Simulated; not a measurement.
# Y4C4I4, r2SCAN: a self-consistent calculation at fixed positions

Program: an electronic-structure code (development build), plane waves with its own PAW datasets. The cell is strained, with displaced atoms. It was generated, and needn't be a real material.

## Input

Lengths are in Å, energies in eV and positions fractional. Keys for the starting density, mixing and convergence are left out.

```yaml
crystal:
  lattice:
    - [3.627553, 5.790485, -0.019546]
    - [3.685883, -1.966242, 0.027484]
    - [-3.148295, -1.85296, -10.206641]
  atoms:
    - { symbol: "Y", position: [0.011313, 0.158001, 0.859248] }
    - { symbol: "Y", position: [0.498773, 0.6427, 0.858922] }
    - { symbol: "Y", position: [0.48936, 0.373527, 0.133812] }
    - { symbol: "Y", position: [0.011063, 0.852299, 0.143983] }
    - { symbol: C, position: [0.202885, 0.620084, 0.973176] }
    - { symbol: C, position: [0.68785, 0.14967, 0.967576] }
    - { symbol: C, position: [0.319221, 0.898839, 0.027443] }
    - { symbol: C, position: [0.811083, 0.39259, 0.035509] }
    - { symbol: I, position: [0.756432, 0.927962, 0.325445] }
    - { symbol: I, position: [0.264392, 0.39954, 0.319974] }
    - { symbol: I, position: [0.745377, 0.564991, 0.657008] }
    - { symbol: I, position: [0.24984, 0.045147, 0.674603] }
kpoints:
  mp_grid: { grid: [3, 5, 2], shift: [0.0, 0.5, 0.0] }
magnetization:
  spin_polarized: false
scf:
  occupations: { method: cold, width: 0.0132 }
  lower_state_search: "off"
hamiltonian:
  pseudopotentials: { kind: paw }
  xc: r2scan
basis:
  ecutwfc: 500
```

## Result

- Free energy: -46569.3882 eV per cell, -3880.7824 eV per atom (its zero depends on the PAW datasets)
- Energy extrapolated to zero smearing: -46569.3881 eV per cell
- Valence electrons: 128
- k-points at the start of the run: 16
- Spin: not polarised

Electrons near each atom are the smooth valence density's integral over a sphere (radii in Å: Y 1.40, C 1.06, I 1.40). The spheres may overlap, only waves up to 11 Å⁻¹ are summed, and the values aren't ionic charges.

| Atom | Electrons |
|---|---|
| Y 1 | 8.90 |
| Y 2 | 8.89 |
| Y 3 | 8.99 |
| Y 4 | 8.91 |
| C 5 | 4.12 |
| C 6 | 4.17 |
| C 7 | 4.11 |
| C 8 | 4.20 |
| I 9 | 15.20 |
| I 10 | 15.24 |
| I 11 | 15.17 |
| I 12 | 15.23 |

Long-wave Fourier components of the smooth valence density, as the integral over the cell of the density times exp(-iG·r), in electrons:

| h k l | d, Å | Re | Im |
|---|---|---|---|
| 0 0 1 | 10.204 | 10.4 | -1.06 |
| 1 0 0 | 6.525 | -1.70 | -1.95 |
| 1 0 -1 | 6.401 | -0.78 | -3.11 |
| 0 0 2 | 5.102 | -23.9 | -2.31 |
| 1 0 1 | 4.893 | -0.03 | -3.19 |
| 1 0 -2 | 4.739 | -1.35 | 3.51 |
| 0 1 0 | 4.107 | 0.06 | -0.71 |
| 0 1 -1 | 4.056 | 0.50 | -1.35 |
| 1 1 -1 | 3.667 | -29.5 | -1.44 |
| 0 1 1 | 3.605 | -2.98 | -0.71 |
| 1 0 2 | 3.552 | -0.10 | 2.62 |
| 1 1 0 | 3.502 | 0.27 | -2.59 |
| 0 1 -2 | 3.502 | -6.51 | -1.83 |
| 1 0 -3 | 3.453 | 0.90 | 0.47 |

This state isn't known to be the ground state.
